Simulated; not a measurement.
# K2F6RhNa, r2SCAN: a self-consistent calculation at fixed positions

Program: an electronic-structure code (development build), plane waves with its own PAW datasets. The cell is a slab in vacuum. It was generated, and needn't be a real material.

## Input

Lengths are in Å, energies in eV and positions fractional. Keys for the starting density, mixing and convergence are left out.

```yaml
crystal:
  lattice:
    - [5.747143, 0.0, 0.0]
    - [2.885825, -5.038179, 0.0]
    - [0.0, 0.0, 17.21673]
  atoms:
    - { symbol: K, position: [0.45105, 0.473335, 0.172712] }
    - { symbol: K, position: [0.800649, 0.804912, 0.022032] }
    - { symbol: F, position: [0.407327, 0.001468, 0.170249] }
    - { symbol: F, position: [0.949823, 0.459132, 0.170847] }
    - { symbol: F, position: [0.809684, 0.295615, 0.039564] }
    - { symbol: F, position: [0.313431, 0.791496, 0.040108] }
    - { symbol: F, position: [0.268374, 0.291009, 0.029318] }
    - { symbol: F, position: [0.943411, 0.975444, 0.165675] }
    - { symbol: Rh, position: [0.096399, 0.145414, 0.102445], spin: 1.0 }
    - { symbol: Na, position: [0.769871, 0.824151, 0.237305] }
kpoints:
  mp_grid: { grid: [4, 4, 1], shift: [0.0, 0.5, 0.0] }
magnetization:
  spin_polarized: true
scf:
  occupations: { method: fermi_dirac }
hamiltonian:
  pseudopotentials: { kind: paw }
  xc: r2scan
basis:
  ecutwfc: 500
```

## Result

- Free energy: -15853.1971 eV per cell, -1585.3197 eV per atom (its zero depends on the PAW datasets)
- Energy extrapolated to zero smearing: -15853.1859 eV per cell
- Valence electrons: 86
- k-points at the start of the run: 8
- Spin: collinear, with every site's spin moment under 0.01 μB

Electrons near each atom are the smooth valence density's integral over a sphere (radii in Å: K 1.40, F 0.96, Rh 1.40, Na 1.40). The spheres may overlap, only waves up to 11 Å⁻¹ are summed, and the values aren't ionic charges.

| Atom | Electrons |
|---|---|
| K 1 | 7.81 |
| K 2 | 7.79 |
| F 3 | 6.77 |
| F 4 | 6.75 |
| F 5 | 6.81 |
| F 6 | 6.67 |
| F 7 | 6.69 |
| F 8 | 6.78 |
| Rh 9 | 16.95 |
| Na 10 | 8.49 |

Long-wave Fourier components of the smooth valence density, as its integral over the cell times exp(-iG·r), in electrons:

| h k l | d, Å | Re | Im |
|---|---|---|---|
| 0 0 1 | 17.217 | 57.7 | -50.7 |
| 0 0 2 | 8.608 | 7.21 | -52.4 |
| 0 0 3 | 5.739 | -12.3 | -19.8 |
| 0 1 0 | 5.038 | 12.3 | -5.84 |
| 1 1 0 | 4.997 | -6.03 | -11.8 |
| 1 0 0 | 4.987 | 13.9 | -1.68 |
| 0 1 1 | 4.835 | 6.09 | -17.0 |
| 0 1 -1 | 4.835 | 9.26 | -0.48 |
| 1 1 1 | 4.799 | -6.45 | -7.51 |
| 1 1 -1 | 4.799 | 4.86 | -16.7 |
| 1 0 1 | 4.790 | 11.9 | -14.2 |
| 1 0 -1 | 4.790 | 9.27 | 1.88 |
| 0 1 2 | 4.348 | -10.9 | -16.9 |
| 0 1 -2 | 4.348 | 10.5 | 0.35 |

This state isn't known to be the ground state.
